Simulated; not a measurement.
# O2Eu2Si2, PBE +U: a self-consistent calculation at fixed positions

Program: an electronic-structure code (development build), plane waves with its own PAW datasets. The cell is a known structure type with other elements put in, then strained and with its atoms displaced. It was generated, and needn't be a real material.

## Input

Lengths are in Å, energies in eV and positions fractional. Keys for the starting density, mixing and convergence are left out.

```yaml
crystal:
  lattice:
    - [3.717495, 0.045252, 0.051403]
    - [0.045252, 3.846871, 0.019326]
    - [0.086803, 0.032636, 6.743553]
  atoms:
    - { symbol: O, position: [0.02571, 0.015134, 0.017096] }
    - { symbol: O, position: [0.517684, 0.496591, 0.999428] }
    - { symbol: Eu, position: [0.971596, 0.489843, 0.164169] }
    - { symbol: Eu, position: [0.438472, 0.036509, 0.812443] }
    - { symbol: Si, position: [0.024631, 0.529262, 0.624718] }
    - { symbol: Si, position: [0.495329, 0.057961, 0.413226] }
kpoints:
  mp_grid: { grid: [5, 5, 3], shift: [0.5, 0.5, 0.5] }
magnetization:
  spin_polarized: true
scf:
  occupations: { method: gaussian, width: 0.1376 }
hamiltonian:
  pseudopotentials: { kind: paw }
  xc: pbe
  hubbard:
    projectors: all-electron-ortho-atomic
    sites: [{ species: Eu, l: f, u_eff: 3.91 }]
basis:
  ecutwfc: 420
```

## Result

- Free energy: -19938.9684 eV per cell, -3323.1614 eV per atom (its zero depends on the PAW datasets)
- Energy extrapolated to zero smearing: -19938.9488 eV per cell
- Valence electrons: 54
- k-points at the start of the run: 38
- Spin: collinear
- Total spin moment of the cell: about 12.5 μB

Electrons near each atom are the smooth valence density's integral over a sphere (radii in Å: O 0.95, Eu 1.40, Si 1.40). The spheres may overlap, only waves up to 11 Å⁻¹ are summed, and the values aren't ionic charges. The spin moments are the program's own, from other spheres that don't overlap.

| Atom | Electrons | Spin moment, μB |
|---|---|---|
| O 1 | 5.81 | -0.08 |
| O 2 | 5.78 | -0.08 |
| Eu 3 | 15.17 | 5.79 |
| Eu 4 | 15.19 | 5.94 |
| Si 5 | 3.11 | -0.02 |
| Si 6 | 3.06 | 0.06 |

Long-wave Fourier components of the smooth valence density, as its integral over the cell times exp(-iG·r), in electrons:

| h k l | d, Å | Re | Im |
|---|---|---|---|
| 0 0 1 | 6.742 | 19.8 | 1.00 |
| 0 1 0 | 3.846 | -0.35 | -4.33 |
| 1 0 0 | 3.716 | 0.54 | -2.89 |
| 0 0 2 | 3.371 | -2.26 | -3.06 |
| 0 1 1 | 3.354 | -0.51 | 14.8 |
| 0 1 -1 | 3.327 | -2.79 | -17.9 |
| 1 0 1 | 3.291 | 7.02 | -17.2 |
| 1 0 -1 | 3.218 | -3.56 | 15.8 |
| 1 1 0 | 2.704 | -10.2 | -4.36 |
| 1 -1 0 | 2.641 | -8.43 | -6.95 |
| 0 1 2 | 2.547 | -0.60 | 13.9 |
| 1 1 1 | 2.533 | 0.88 | -4.32 |
| 1 0 2 | 2.530 | 4.34 | -12.8 |
| 0 1 -2 | 2.523 | -2.66 | -11.6 |

This state isn't known to be the ground state.
